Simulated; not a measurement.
# SnErPd2, a composed functional +U: a self-consistent calculation at fixed positions

Program: an electronic-structure code (development build), plane waves with its own PAW datasets. The cell matches entry 1524550 of the Crystallography Open Database, at 1.034 times its volume per atom.

## Input

Lengths are in Å, energies in eV and positions fractional. Keys for the starting density, mixing and convergence are left out.

```yaml
crystal:
  lattice:
    - [0.0, 3.380051, 3.380051]
    - [3.380051, 0.0, 3.380051]
    - [3.380051, 3.380051, 0.0]
  atoms:
    - { symbol: Sn, position: [0.5, 0.5, 0.5] }
    - { symbol: Er, position: [0.0, 0.0, 0.0] }
    - { symbol: Pd, position: [0.25, 0.25, 0.25] }
    - { symbol: Pd, position: [0.75, 0.75, 0.75] }
kpoints:
  mp_grid: { grid: [5, 5, 5], shift: [0.0, 0.0, 0.0] }
magnetization:
  spin_polarized: false
scf:
  occupations: { method: fermi_dirac, width: 0.0329 }
hamiltonian:
  pseudopotentials: { kind: paw }
  xc: { exchange: { pbe: 0.73, rpw86: 0.27 }, correlation: lyp }
  hubbard:
    projectors: all-electron-ortho-atomic
    sites:
      - { species: Er, l: f, u: 5.24, j: 0.53 }
      - { species: Pd, l: d, u: 2.34, j: 0.87 }
basis:
  ecutwfc: 420
```

## Result

- Free energy: -32092.3143 eV per cell, -8023.0786 eV per atom (its zero depends on the PAW datasets)
- Energy extrapolated to zero smearing: -32092.3072 eV per cell
- Valence electrons: 72
- k-points at the start of the run: 63 (the crystal's symmetry wasn't imposed)
- Spin: not polarised

Electrons near each atom are the smooth valence density's integral over a sphere (radii in Å: Sn 1.40, Er 1.40, Pd 1.40). The spheres may overlap, only waves up to 11 Å⁻¹ are summed, and the values aren't ionic charges.

| Atom | Electrons |
|---|---|
| Sn 1 | 12.32 |
| Er 2 | 20.21 |
| Pd 3 | 17.36 |
| Pd 4 | 17.36 |

Eigenvalues of the Hubbard occupation matrices (for one spin):

- Er 2 4f: 0.00 0.97 0.99 0.99 0.99 0.99 0.99
- Pd 3 4d: 0.94 0.94 0.94 0.94 0.95
- Pd 4 4d: 0.94 0.94 0.94 0.94 0.95

Long-wave Fourier components of the smooth valence density, as its integral over the cell times exp(-iG·r), in electrons:

| h k l | d, Å | Re | Im |
|---|---|---|---|
| 0 0 1 | 3.903 | 6.97 | 0.00 |
| 0 1 0 | 3.903 | 6.97 | 0.00 |
| 1 0 0 | 3.903 | 6.97 | 0.00 |
| 1 1 1 | 3.903 | 6.97 | 0.00 |
| 0 1 1 | 3.380 | -0.87 | 0.00 |
| 1 0 1 | 3.380 | -0.87 | 0.00 |
| 1 1 0 | 3.380 | -0.87 | 0.00 |
| 1 1 2 | 2.390 | 37.6 | 0.00 |
| 1 -1 0 | 2.390 | 37.6 | 0.00 |
| 0 1 -1 | 2.390 | 37.7 | 0.00 |
| 1 0 -1 | 2.390 | 37.6 | 0.00 |
| 1 2 1 | 2.390 | 37.6 | 0.00 |
| 2 1 1 | 2.390 | 37.7 | 0.00 |
| 0 1 2 | 2.038 | 5.22 | 0.00 |

This state isn't known to be the ground state.
